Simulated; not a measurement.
# Pt8Ti, r2SCAN with spin-orbit coupling: a self-consistent calculation at fixed positions

Program: an electronic-structure code (development build), plane waves with its own PAW datasets. The cell is strained, with displaced atoms. It was generated, and needn't be a real material.

## Input

Lengths are in Å, energies in eV and positions fractional. Keys for the starting density, mixing and convergence are left out.

```yaml
crystal:
  lattice:
    - [-0.128989, 0.086211, 4.047703]
    - [4.010209, -3.892566, 1.79435]
    - [4.227168, 3.980536, -2.069472]
  atoms:
    - { symbol: Pt, position: [0.350509, 0.037509, 0.661837] }
    - { symbol: Pt, position: [0.36332, 0.314276, 0.029441] }
    - { symbol: Pt, position: [0.674332, 0.025213, 0.345993] }
    - { symbol: Pt, position: [0.631935, 0.716431, 0.977146] }
    - { symbol: Ti, position: [0.024689, 0.02374, 0.008159] }
    - { symbol: Pt, position: [0.938256, 0.323061, 0.339667] }
    - { symbol: Pt, position: [0.356733, 0.703481, 0.33262] }
    - { symbol: Pt, position: [0.963144, 0.667415, 0.684191] }
    - { symbol: Pt, position: [0.708437, 0.336763, 0.672862] }
kpoints:
  mp_grid: { grid: [5, 3, 3], shift: [0.5, 0.5, 0.5] }
magnetization:
  noncollinear: true
  spin_orbit: true
scf:
  occupations: { method: fermi_dirac }
hamiltonian:
  pseudopotentials: { kind: paw_fr }
  xc: r2scan
basis:
  ecutwfc: 500
```

## Result

- Free energy: -102598.9393 eV per cell, -11399.8821 eV per atom (its zero depends on the PAW datasets)
- Energy extrapolated to zero smearing: -102598.8244 eV per cell
- Valence electrons: 156
- k-points at the start of the run: 23
- Spin: spinor wavefunctions, with every site's spin moment under 0.01 μB

Electrons near each atom are the smooth valence density's integral over a sphere (radii in Å: Pt 1.40, Ti 1.40). The spheres may overlap, only waves up to 11 Å⁻¹ are summed, and the values aren't ionic charges.

| Atom | Electrons |
|---|---|
| Pt 1 | 17.41 |
| Pt 2 | 17.38 |
| Pt 3 | 17.62 |
| Pt 4 | 17.19 |
| Ti 5 | 11.30 |
| Pt 6 | 17.55 |
| Pt 7 | 17.16 |
| Pt 8 | 17.26 |
| Pt 9 | 17.40 |

Long-wave Fourier components of the smooth valence density, as its integral over the cell times exp(-iG·r), in electrons:

| h k l | d, Å | Re | Im |
|---|---|---|---|
| 0 0 1 | 5.786 | -5.56 | 0.61 |
| 0 1 0 | 5.649 | 4.08 | -5.46 |
| 0 1 1 | 4.111 | -5.48 | -0.47 |
| 0 1 -1 | 3.976 | 0.20 | 6.64 |
| 1 0 -1 | 3.723 | -3.71 | -10.7 |
| 1 0 0 | 3.668 | -9.00 | 9.50 |
| 1 1 -1 | 3.536 | -5.16 | 14.6 |
| 1 1 0 | 3.534 | -4.11 | -9.02 |
| 0 0 2 | 2.893 | -4.55 | 1.01 |
| 0 2 0 | 2.825 | -15.8 | -3.96 |
| 1 -1 -1 | 2.806 | 0.13 | -1.43 |
| 1 0 -2 | 2.776 | -0.11 | -4.02 |
| 1 -1 0 | 2.761 | -7.86 | -1.17 |
| 1 0 1 | 2.709 | -7.72 | -2.69 |

This state isn't known to be the ground state.
